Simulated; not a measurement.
# LaBAl2Rh2, PBE: a self-consistent calculation at fixed positions

Program: an electronic-structure code (development build), plane waves with its own PAW datasets. The cell is a known structure type with other elements put in, then strained and with its atoms displaced. It was generated, and needn't be a real material.

## Input

Lengths are in Å, energies in eV and positions fractional. Keys for the starting density, mixing and convergence are left out.

```yaml
crystal:
  lattice:
    - [4.192863, 0.04903, -0.001925]
    - [0.04903, 4.21969, -0.042424]
    - [-0.002589, -0.057042, 5.754719]
  atoms:
    - { symbol: La, position: [0.99291, 0.971898, 0.489773] }
    - { symbol: B, position: [0.968616, 0.005631, 0.016225] }
    - { symbol: Al, position: [0.505099, 0.478272, 0.258559] }
    - { symbol: Al, position: [0.494308, 0.503303, 0.761873] }
    - { symbol: Rh, position: [0.019688, 0.519544, 0.993817] }
    - { symbol: Rh, position: [0.49232, 0.045414, 0.021987] }
kpoints:
  mp_grid: { grid: [4, 4, 3], shift: [0.5, 0.0, 0.5] }
magnetization:
  spin_polarized: false
scf:
  occupations: { method: fermi_dirac }
  lower_state_search: "off"
hamiltonian:
  pseudopotentials: { kind: paw }
  xc: pbe
basis:
  ecutwfc: 420
```

## Result

- Free energy: -20290.2968 eV per cell, -3381.7161 eV per atom (its zero depends on the PAW datasets)
- Energy extrapolated to zero smearing: -20290.2192 eV per cell
- Valence electrons: 54
- k-points at the start of the run: 24
- Spin: not polarised

Electrons near each atom are the smooth valence density's integral over a sphere (radii in Å: La 1.40, B 1.15, Al 1.40, Rh 1.40). The spheres may overlap, only waves up to 11 Å⁻¹ are summed, and the values aren't ionic charges.

| Atom | Electrons |
|---|---|
| La 1 | 8.23 |
| B 2 | 3.05 |
| Al 3 | 2.46 |
| Al 4 | 2.36 |
| Rh 5 | 16.61 |
| Rh 6 | 16.69 |

Long-wave Fourier components of the smooth valence density, as its integral over the cell times exp(-iG·r), in electrons:

| h k l | d, Å | Re | Im |
|---|---|---|---|
| 0 0 1 | 5.754 | 24.0 | -2.25 |
| 0 1 0 | 4.218 | 5.13 | -1.25 |
| 1 0 0 | 4.192 | 5.52 | -1.63 |
| 0 1 -1 | 3.435 | -3.11 | -0.26 |
| 1 0 -1 | 3.389 | -3.33 | -3.57 |
| 1 0 1 | 3.387 | -3.15 | -0.29 |
| 0 1 1 | 3.370 | -4.23 | -5.29 |
| 1 1 0 | 3.009 | -14.7 | 6.42 |
| 1 -1 0 | 2.939 | -14.6 | -3.72 |
| 0 0 2 | 2.877 | 24.1 | -1.69 |
| 1 1 -1 | 2.682 | -21.0 | 3.58 |
| 1 1 1 | 2.650 | -20.0 | 4.77 |
| 1 -1 1 | 2.632 | -20.8 | -1.88 |
| 1 -1 -1 | 2.603 | -19.6 | -2.99 |

This state isn't known to be the ground state.
